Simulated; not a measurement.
# Hf7O16, r2SCAN: a self-consistent calculation at fixed positions

Program: an electronic-structure code (development build), plane waves with its own PAW datasets. The cell is a crystal's, with a point defect. It was generated, and needn't be a real material.

## Input

Lengths are in Å, energies in eV and positions fractional. Keys for the starting density, mixing and convergence are left out.

```yaml
crystal:
  lattice:
    - [0.0, 5.1474368, 5.1474368]
    - [5.1474368, 0.0, 5.1474368]
    - [5.1474368, 5.1474368, 0.0]
  atoms:
    - { symbol: Hf, position: [0.0, 0.0, 0.5] }
    - { symbol: Hf, position: [0.0, 0.5, 0.0] }
    - { symbol: Hf, position: [0.0, 0.5, 0.5] }
    - { symbol: Hf, position: [0.5, 0.0, 0.0] }
    - { symbol: Hf, position: [0.5, 0.0, 0.5] }
    - { symbol: Hf, position: [0.5, 0.5, 0.0] }
    - { symbol: Hf, position: [0.5, 0.5, 0.5] }
    - { symbol: O, position: [0.125, 0.125, 0.125], spin: 0.375 }
    - { symbol: O, position: [0.125, 0.125, 0.625], spin: 0.375 }
    - { symbol: O, position: [0.125, 0.625, 0.125], spin: 0.375 }
    - { symbol: O, position: [0.125, 0.625, 0.625] }
    - { symbol: O, position: [0.625, 0.125, 0.125], spin: 0.375 }
    - { symbol: O, position: [0.625, 0.125, 0.625] }
    - { symbol: O, position: [0.625, 0.625, 0.125] }
    - { symbol: O, position: [0.625, 0.625, 0.625] }
    - { symbol: O, position: [0.375, 0.375, 0.375] }
    - { symbol: O, position: [0.375, 0.375, 0.875] }
    - { symbol: O, position: [0.375, 0.875, 0.375] }
    - { symbol: O, position: [0.375, 0.875, 0.875], spin: 0.375 }
    - { symbol: O, position: [0.875, 0.375, 0.375] }
    - { symbol: O, position: [0.875, 0.375, 0.875], spin: 0.375 }
    - { symbol: O, position: [0.875, 0.875, 0.375], spin: 0.375 }
    - { symbol: O, position: [0.875, 0.875, 0.875], spin: 0.375 }
kpoints:
  mp_grid: { grid: [3, 3, 3], shift: [0.0, 0.0, 0.0] }
magnetization:
  spin_polarized: true
scf:
  occupations: { method: fermi_dirac }
hamiltonian:
  pseudopotentials: { kind: paw }
  xc: r2scan
basis:
  ecutwfc: 500
total_charge: -1
```

## Result

- Free energy: -119245.2068 eV per cell, -5184.5742 eV per atom (its zero depends on the PAW datasets)
- Energy extrapolated to zero smearing: -119245.1032 eV per cell
- Valence electrons: 279
- k-points at the start of the run: 4
- Spin: collinear

Electrons near each atom are the smooth valence density's integral over a sphere (radii in Å: Hf 1.40, O 0.95). The spheres may overlap, only waves up to 11 Å⁻¹ are summed, and the values aren't ionic charges. The spin moments are the program's own, from other spheres that don't overlap.

| Atom | Electrons | Spin moment, μB |
|---|---|---|
| Hf 1 | 23.97 | -0.02 |
| Hf 2 | 23.97 | -0.02 |
| Hf 3 | 23.97 | -0.02 |
| Hf 4 | 23.97 | -0.02 |
| Hf 5 | 23.97 | -0.02 |
| Hf 6 | 23.97 | -0.02 |
| Hf 7 | 23.97 | 0.00 |
| O 8 | 5.66 | 0.34 |
| O 9 | 5.66 | 0.34 |
| O 10 | 5.66 | 0.34 |
| O 11 | 5.82 | 0.05 |
| O 12 | 5.66 | 0.34 |
| O 13 | 5.82 | 0.05 |
| O 14 | 5.82 | 0.05 |
| O 15 | 5.82 | 0.05 |
| O 16 | 5.82 | 0.05 |
| O 17 | 5.82 | 0.05 |
| O 18 | 5.82 | 0.05 |
| O 19 | 5.66 | 0.34 |
| O 20 | 5.82 | 0.05 |
| O 21 | 5.66 | 0.34 |
| O 22 | 5.66 | 0.34 |
| O 23 | 5.66 | 0.34 |

Long-wave Fourier components of the smooth valence density, as its integral over the cell times exp(-iG·r), in electrons:

| h k l | d, Å | Re | Im |
|---|---|---|---|
| 0 0 1 | 5.944 | -22.7 | 0.00 |
| 0 1 0 | 5.944 | -22.7 | 0.00 |
| 1 0 0 | 5.944 | -22.7 | 0.00 |
| 1 1 1 | 5.944 | -22.7 | 0.00 |
| 0 1 1 | 5.147 | -21.8 | 0.00 |
| 1 0 1 | 5.147 | -21.8 | 0.00 |
| 1 1 0 | 5.147 | -21.8 | 0.00 |
| 0 1 -1 | 3.640 | -19.2 | 0.00 |
| 1 0 -1 | 3.640 | -19.2 | 0.00 |
| 1 1 2 | 3.640 | -19.2 | 0.00 |
| 1 -1 0 | 3.640 | -19.2 | 0.00 |
| 1 2 1 | 3.640 | -19.2 | 0.00 |
| 2 1 1 | 3.640 | -19.2 | 0.00 |
| 0 1 2 | 3.104 | -17.5 | 0.00 |

This state isn't known to be the ground state.
